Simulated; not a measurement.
# Sr2Bi4O12ZrCs2Cl6, PBEsol: a self-consistent calculation at fixed positions

Program: an electronic-structure code (development build), plane waves with its own PAW datasets. The cell is a stack of two films. It was generated, and needn't be a real material.

## Input

Lengths are in Å, energies in eV and positions fractional. Keys for the starting density, mixing and convergence are left out.

```yaml
crystal:
  lattice:
    - [6.570736, 0.067059, -0.013677]
    - [3.21493, -6.835491, 0.004359]
    - [-0.027996, -0.021821, 13.370017]
  atoms:
    - { symbol: Sr, position: [0.01568, 0.826784, 0.117872] }
    - { symbol: Sr, position: [0.257694, 0.292213, 0.375266] }
    - { symbol: Bi, position: [0.285441, 0.244346, 0.082559] }
    - { symbol: Bi, position: [0.552042, 0.70002, 0.322965] }
    - { symbol: Bi, position: [0.715257, 0.39407, 0.174283] }
    - { symbol: Bi, position: [0.988801, 0.845503, 0.408927] }
    - { symbol: O, position: [0.663183, 0.149081, 0.144555] }
    - { symbol: O, position: [0.926829, 0.598377, 0.394068] }
    - { symbol: O, position: [0.105233, 0.252549, 0.193896] }
    - { symbol: O, position: [0.371412, 0.702144, 0.461334] }
    - { symbol: O, position: [0.297458, 0.968387, 0.052346] }
    - { symbol: O, position: [0.58603, 0.432717, 0.296226] }
    - { symbol: O, position: [0.914567, 0.384494, 0.038402] }
    - { symbol: O, position: [0.172992, 0.853253, 0.292059] }
    - { symbol: O, position: [0.36788, 0.510452, 0.100091] }
    - { symbol: O, position: [0.628607, 0.956885, 0.351709] }
    - { symbol: O, position: [0.721485, 0.681382, 0.194201] }
    - { symbol: O, position: [0.982445, 0.127108, 0.436012] }
    - { symbol: Zr, position: [0.514826, 0.244095, 0.736503] }
    - { symbol: Cs, position: [0.865502, 0.562769, 0.869648] }
    - { symbol: Cs, position: [0.201437, 0.894839, 0.625698] }
    - { symbol: Cl, position: [0.362642, 0.558721, 0.861198] }
    - { symbol: Cl, position: [0.684736, 0.376884, 0.626081] }
    - { symbol: Cl, position: [0.69841, 0.918011, 0.627794] }
    - { symbol: Cl, position: [0.36291, 0.081751, 0.852517] }
    - { symbol: Cl, position: [0.833919, 0.072532, 0.856685] }
    - { symbol: Cl, position: [0.223646, 0.389814, 0.631552] }
kpoints:
  mp_grid: { grid: [3, 3, 2], shift: [0.5, 0.5, 0.0] }
magnetization:
  spin_polarized: false
scf:
  occupations: { method: methfessel_paxton, width: 0.0492 }
  lower_state_search: "off"
hamiltonian:
  pseudopotentials: { kind: paw }
  xc: pbesol
basis:
  ecutwfc: 420
```

## Result

- Free energy: -84348.3033 eV per cell, -3124.0112 eV per atom (its zero depends on the PAW datasets)
- Energy extrapolated to zero smearing: -84348.3042 eV per cell
- Valence electrons: 224
- k-points at the start of the run: 10
- Spin: not polarised

Electrons near each atom are the smooth valence density's integral over a sphere (radii in Å: Sr 1.40, Bi 1.40, O 0.95, Zr 1.40, Cs 1.40, Cl 1.28). The spheres may overlap, only waves up to 11 Å⁻¹ are summed, and the values aren't ionic charges.

| Atom | Electrons |
|---|---|
| Sr 1 | 7.96 |
| Sr 2 | 7.94 |
| Bi 3 | 13.01 |
| Bi 4 | 13.06 |
| Bi 5 | 13.34 |
| Bi 6 | 12.96 |
| O 7 | 5.57 |
| O 8 | 5.57 |
| O 9 | 5.71 |
| O 10 | 5.49 |
| O 11 | 5.45 |
| O 12 | 5.87 |
| O 13 | 5.51 |
| O 14 | 5.64 |
| O 15 | 5.49 |
| O 16 | 5.51 |
| O 17 | 5.60 |
| O 18 | 5.44 |
| Zr 19 | 10.12 |
| Cs 20 | 6.71 |
| Cs 21 | 6.72 |
| Cl 22 | 6.17 |
| Cl 23 | 6.26 |
| Cl 24 | 6.18 |
| Cl 25 | 6.22 |
| Cl 26 | 6.21 |
| Cl 27 | 6.32 |

Long-wave Fourier components of the smooth valence density, as its integral over the cell times exp(-iG·r), in electrons:

| h k l | d, Å | Re | Im |
|---|---|---|---|
| 0 0 1 | 13.370 | -0.38 | -45.6 |
| 0 1 0 | 6.868 | -5.70 | -9.39 |
| 0 0 2 | 6.685 | -17.6 | -2.41 |
| 0 1 1 | 6.117 | 4.45 | -18.1 |
| 0 1 -1 | 6.101 | -24.3 | -36.2 |
| 1 0 0 | 5.974 | -7.98 | -1.51 |
| 1 1 0 | 5.880 | 7.72 | 0.59 |
| 1 0 -1 | 5.465 | -10.1 | 2.97 |
| 1 0 1 | 5.444 | 2.20 | -10.4 |
| 1 1 -1 | 5.387 | 10.8 | -1.84 |
| 1 1 1 | 5.378 | -30.8 | -10.5 |
| 0 1 2 | 4.798 | -22.3 | 11.6 |
| 0 1 -2 | 4.783 | 39.6 | -1.32 |
| 1 0 -2 | 4.466 | 26.5 | -26.0 |

This state isn't known to be the ground state.
